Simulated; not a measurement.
# Y2Cu4, a composed functional: a self-consistent calculation at fixed positions

Program: an electronic-structure code (development build), plane waves with its own PAW datasets. The cell is a known structure type with other elements put in, at an estimated volume. It was generated, and needn't be a real material.

## Input

Lengths are in Å, energies in eV and positions fractional. Keys for the starting density, mixing and convergence are left out.

```yaml
crystal:
  lattice:
    - [-2.1796, 3.357057, 3.816669]
    - [4.359199, 0.0, 0.0]
    - [2.1796, 3.357057, -3.816669]
  atoms:
    - { symbol: "Y", position: [0.8, 0.55, 0.7] }
    - { symbol: "Y", position: [0.2, 0.45, 0.3] }
    - { symbol: Cu, position: [0.22, 0.17, 0.88] }
    - { symbol: Cu, position: [0.62, 0.17, 0.28] }
    - { symbol: Cu, position: [0.78, 0.83, 0.12] }
    - { symbol: Cu, position: [0.38, 0.83, 0.72] }
kpoints:
  mp_grid: { grid: [2, 3, 2], shift: [0, 0, 0] }
magnetization:
  spin_polarized: false
scf:
  occupations: { method: fermi_dirac }
hamiltonian:
  pseudopotentials: { kind: paw }
  xc:
    exchange: pbe
    correlation: pbe
    exx: { coeff: 0.123, omega: 0.265 }
basis:
  ecutwfc: 420
```

## Result

The hybrid ran on the mesh above. Its free energy and density were then corrected to a 4×5×4 mesh, by adding the change that a PBE run showed between the two meshes.

- Free energy: -34199.8433 eV per cell, -5699.9739 eV per atom (its zero depends on the PAW datasets)
- Valence electrons: 98
- k-points at the start of the run: 6
- Spin: not polarised

Electrons near each atom are the smooth valence density's integral over a sphere (radii in Å: Y 1.40, Cu 1.40). The spheres may overlap, only waves up to 11 Å⁻¹ are summed, and the values aren't ionic charges.

| Atom | Electrons |
|---|---|
| Y 1 | 8.84 |
| Y 2 | 8.84 |
| Cu 3 | 18.60 |
| Cu 4 | 18.60 |
| Cu 5 | 18.60 |
| Cu 6 | 18.60 |

Long-wave Fourier components of the smooth valence density, as its integral over the cell times exp(-iG·r), in electrons:

| h k l | d, Å | Re | Im |
|---|---|---|---|
| 0 0 1 | 5.041 | 13.6 | 0.00 |
| 1 0 0 | 5.041 | -13.6 | 0.00 |
| 1 0 -1 | 3.817 | -23.6 | 0.00 |
| 1 -1 -1 | 3.785 | 18.3 | 0.00 |
| 0 1 0 | 3.785 | 18.3 | 0.00 |
| 1 0 1 | 3.357 | 37.9 | 0.00 |
| 0 1 -1 | 2.640 | 19.4 | 0.00 |
| 1 -1 -2 | 2.640 | 19.4 | 0.00 |
| 2 -1 -1 | 2.640 | -19.4 | 0.00 |
| 1 1 0 | 2.640 | -19.4 | 0.00 |
| 0 0 2 | 2.521 | -29.9 | 0.00 |
| 2 0 0 | 2.521 | -29.9 | 0.00 |
| 0 1 2 | 2.512 | 28.6 | 0.00 |
| 1 1 1 | 2.512 | 28.6 | 0.00 |

This state isn't known to be the ground state.
